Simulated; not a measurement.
# Li2GeCu, a composed functional: a self-consistent calculation at fixed positions

Program: an electronic-structure code (development build), plane waves with its own PAW datasets. The cell is a known structure type with other elements put in, at an estimated volume. It was generated, and needn't be a real material.

## Input

Lengths are in Å, energies in eV and positions fractional. Keys for the starting density, mixing and convergence are left out.

```yaml
crystal:
  lattice:
    - [0.0, 2.946786, 2.946786]
    - [2.946786, 0.0, 2.946786]
    - [2.946786, 2.946786, 0.0]
  atoms:
    - { symbol: Li, position: [0.25, 0.25, 0.25] }
    - { symbol: Li, position: [0.5, 0.5, 0.5] }
    - { symbol: Ge, position: [0.0, 0.0, 0.0] }
    - { symbol: Cu, position: [0.75, 0.75, 0.75], spin: 1.0 }
kpoints:
  mp_grid: { grid: [3, 3, 3], shift: [0, 0, 0] }
magnetization:
  spin_polarized: true
scf:
  occupations: { method: fermi_dirac }
hamiltonian:
  pseudopotentials: { kind: paw }
  xc: { preset: r2scan0, exx: 0.19 }
basis:
  ecutwfc: 500
```

## Result

The hybrid ran on the mesh above. Its free energy and density were then corrected to a 5×5×5 mesh, by adding the change that an r2SCAN run showed between the two meshes.

- Free energy: -11343.3170 eV per cell, -2835.8292 eV per atom (its zero depends on the PAW datasets)
- Valence electrons: 39
- Spin: collinear
- Total spin moment of the cell: about -0.4 μB

Electrons near each atom are the smooth valence density's integral over a sphere (radii in Å: Li 1.40, Ge 1.40, Cu 1.40). The spheres may overlap, only waves up to 11 Å⁻¹ are summed, and the values aren't ionic charges. The spin moments are the program's own, from other spheres that don't overlap.

| Atom | Electrons | Spin moment, μB |
|---|---|---|
| Li 1 | 3.21 | -0.02 |
| Li 2 | 3.10 | 0.00 |
| Ge 3 | 13.15 | -0.14 |
| Cu 4 | 18.77 | -0.07 |

Long-wave Fourier components of the smooth valence density, as its integral over the cell times exp(-iG·r), in electrons:

| h k l | d, Å | Re | Im |
|---|---|---|---|
| 0 0 1 | 3.403 | 8.37 | 13.4 |
| 0 1 0 | 3.403 | 8.37 | 13.4 |
| 1 0 0 | 3.403 | 8.40 | 13.4 |
| 1 1 1 | 3.403 | 8.37 | -13.4 |
| 0 1 1 | 2.947 | -4.92 | 0.01 |
| 1 0 1 | 2.947 | -4.92 | -0.01 |
| 1 1 0 | 2.947 | -4.92 | -0.01 |
| 0 1 -1 | 2.084 | 22.2 | 0.00 |
| 1 0 -1 | 2.084 | 22.3 | 0.01 |
| 1 1 2 | 2.084 | 22.2 | 0.00 |
| 1 -1 0 | 2.084 | 22.3 | 0.01 |
| 1 2 1 | 2.084 | 22.2 | 0.00 |
| 2 1 1 | 2.084 | 22.3 | 0.01 |
| 0 1 2 | 1.777 | 5.17 | -8.90 |

This state isn't known to be the ground state.
